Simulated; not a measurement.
# F6SnNi, BLYP with spin-orbit coupling: a self-consistent calculation at fixed positions

Program: an electronic-structure code (development build), plane waves with its own PAW datasets. The cell is a known structure type with other elements put in, at an estimated volume. It was generated, and needn't be a real material.

## Input

Lengths are in Å, energies in eV and positions fractional. Keys for the starting density, mixing and convergence are left out.

```yaml
crystal:
  lattice:
    - [3.009493, 1.507213, 4.272191]
    - [-2.265899, 4.578671, 0.0]
    - [-2.497465, 1.507213, 4.272191]
  atoms:
    - { symbol: F, position: [0.748, 0.247, 0.123] }
    - { symbol: F, position: [0.252, 0.753, 0.877] }
    - { symbol: F, position: [0.737, 0.61, 0.529] }
    - { symbol: F, position: [0.263, 0.39, 0.471] }
    - { symbol: Sn, position: [0.5, 0.5, 0.0] }
    - { symbol: Ni, position: [0.0, 0.0, 0.0], spin: 2, spin_axis: [0.30743, -0.7574, -0.57605] }
    - { symbol: F, position: [0.25, 0.133, 0.114] }
    - { symbol: F, position: [0.75, 0.867, 0.886] }
kpoints:
  mp_grid: { grid: [4, 4, 5], shift: [0.0, 0.0, 0.5] }
magnetization:
  noncollinear: true
  spin_orbit: true
scf:
  occupations: { method: gaussian, width: 0.2712 }
hamiltonian:
  pseudopotentials: { kind: paw_fr }
  xc: blyp
basis:
  ecutwfc: 420
```

## Result

- Free energy: -16757.0727 eV per cell, -2094.6341 eV per atom (its zero depends on the PAW datasets)
- Energy extrapolated to zero smearing: -16757.0726 eV per cell
- Valence electrons: 74
- k-points at the start of the run: 42
- Spin: spinor wavefunctions
- Total spin moment of the cell: about (0.6, -1.5, -1.1) μB

Electrons near each atom are the smooth valence density's integral over a sphere (radii in Å: F 0.96, Sn 1.40, Ni 1.38). The spheres may overlap, only waves up to 11 Å⁻¹ are summed, and the values aren't ionic charges. The spin moments are the program's own, under a smooth weight round each atom that overlaps its neighbours', so an atom can show some of a neighbour's spin and they needn't add up to the total.

| Atom | Electrons | Spin moment (x, y, z), μB |
|---|---|---|
| F 1 | 6.75 | 0.03, -0.08, -0.06 |
| F 2 | 6.75 | 0.03, -0.08, -0.06 |
| F 3 | 6.74 | 0.02, -0.05, -0.04 |
| F 4 | 6.74 | 0.02, -0.05, -0.04 |
| Sn 5 | 12.98 | 0.01, -0.02, -0.01 |
| Ni 6 | 17.54 | 0.52, -1.27, -0.96 |
| F 7 | 6.76 | 0.03, -0.08, -0.06 |
| F 8 | 6.76 | 0.03, -0.08, -0.06 |

Long-wave Fourier components of the smooth valence density, as the integral over the cell of the density times exp(-iG·r), in electrons:

| h k l | d, Å | Re | Im |
|---|---|---|---|
| 1 0 0 | 4.633 | 3.87 | 0.00 |
| 0 1 0 | 4.318 | 4.12 | 0.00 |
| 1 0 1 | 4.272 | 4.29 | 0.00 |
| 0 1 1 | 4.214 | 4.87 | 0.00 |
| 0 0 1 | 3.877 | 30.0 | 0.00 |
| 1 1 1 | 3.718 | 29.1 | 0.00 |
| 1 -1 0 | 3.715 | 29.0 | 0.00 |
| 1 1 0 | 2.795 | 17.2 | 0.00 |
| 1 -1 -1 | 2.737 | 14.6 | 0.00 |
| 2 0 1 | 2.709 | 15.0 | 0.00 |
| 1 -1 1 | 2.631 | 8.15 | 0.00 |
| 1 1 2 | 2.584 | 4.14 | 0.00 |
| 0 2 1 | 2.553 | 4.72 | 0.00 |
| 1 0 -1 | 2.415 | 7.39 | 0.00 |

This state isn't known to be the ground state.
